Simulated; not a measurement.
# S4GaYCd, PBEsol with spin-orbit coupling: a self-consistent calculation at fixed positions

Program: an electronic-structure code (development build), plane waves with its own PAW datasets. The cell is a known structure type with other elements put in, at an estimated volume. It was generated, and needn't be a real material.

## Input

Lengths are in Å, energies in eV and positions fractional. Keys for the starting density, mixing and convergence are left out.

```yaml
crystal:
  lattice:
    - [3.900715, 0.0, 0.0]
    - [-1.950357, 3.378119, 0.0]
    - [0.0, 0.0, 12.678569]
  atoms:
    - { symbol: S, position: [0.0, 0.0, 0.342] }
    - { symbol: S, position: [0.3333, 0.6667, 0.102] }
    - { symbol: Ga, position: [0.3333, 0.6667, 0.286] }
    - { symbol: "Y", position: [0.3333, 0.6667, 0.804] }
    - { symbol: Cd, position: [0.0, 0.0, 0.537] }
    - { symbol: S, position: [0.6667, 0.3333, 0.923] }
    - { symbol: S, position: [0.3333, 0.6667, 0.611] }
kpoints:
  mp_grid: { grid: [5, 5, 2], shift: [0.0, 0.0, 0.5] }
magnetization:
  noncollinear: true
  spin_orbit: true
scf:
  occupations: { method: methfessel_paxton, width: 0.0115 }
hamiltonian:
  pseudopotentials: { kind: paw_fr }
  xc: pbesol
basis:
  ecutwfc: 420
```

## Result

- Free energy: -19269.0764 eV per cell, -2752.7252 eV per atom (its zero depends on the PAW datasets)
- Energy extrapolated to zero smearing: -19269.0762 eV per cell
- Valence electrons: 68
- k-points at the start of the run: 15
- Spin: spinor wavefunctions, with every site's spin moment under 0.01 μB

Electrons near each atom are the smooth valence density's integral over a sphere (radii in Å: S 1.32, Ga 1.40, Y 1.40, Cd 1.40). The spheres may overlap, only waves up to 11 Å⁻¹ are summed, and the values aren't ionic charges.

| Atom | Electrons |
|---|---|
| S 1 | 5.40 |
| S 2 | 5.00 |
| Ga 3 | 12.13 |
| Y 4 | 8.97 |
| Cd 5 | 18.94 |
| S 6 | 5.21 |
| S 7 | 5.56 |

Long-wave Fourier components of the smooth valence density, as its integral over the cell times exp(-iG·r), in electrons:

| h k l | d, Å | Re | Im |
|---|---|---|---|
| 0 0 1 | 12.679 | -16.0 | 0.05 |
| 0 0 2 | 6.339 | 1.86 | 1.42 |
| 0 0 3 | 4.226 | -7.08 | 17.7 |
| 1 0 0 | 3.378 | 5.11 | -16.1 |
| 0 1 0 | 3.378 | 5.11 | 16.1 |
| 1 -1 0 | 3.378 | 5.09 | 16.1 |
| 1 0 1 | 3.264 | -20.9 | 4.27 |
| 1 0 -1 | 3.264 | -12.3 | 0.71 |
| 0 1 1 | 3.264 | -12.3 | -0.71 |
| 0 1 -1 | 3.264 | -20.9 | -4.27 |
| 1 -1 1 | 3.264 | -12.3 | -0.71 |
| 1 -1 -1 | 3.264 | -20.9 | -4.27 |
| 0 0 4 | 3.170 | 6.76 | -25.8 |
| 0 1 2 | 2.981 | 15.8 | -16.6 |

A later search on this cell and these settings reached a state 3.9 meV per atom lower, so the state above isn't the ground state.
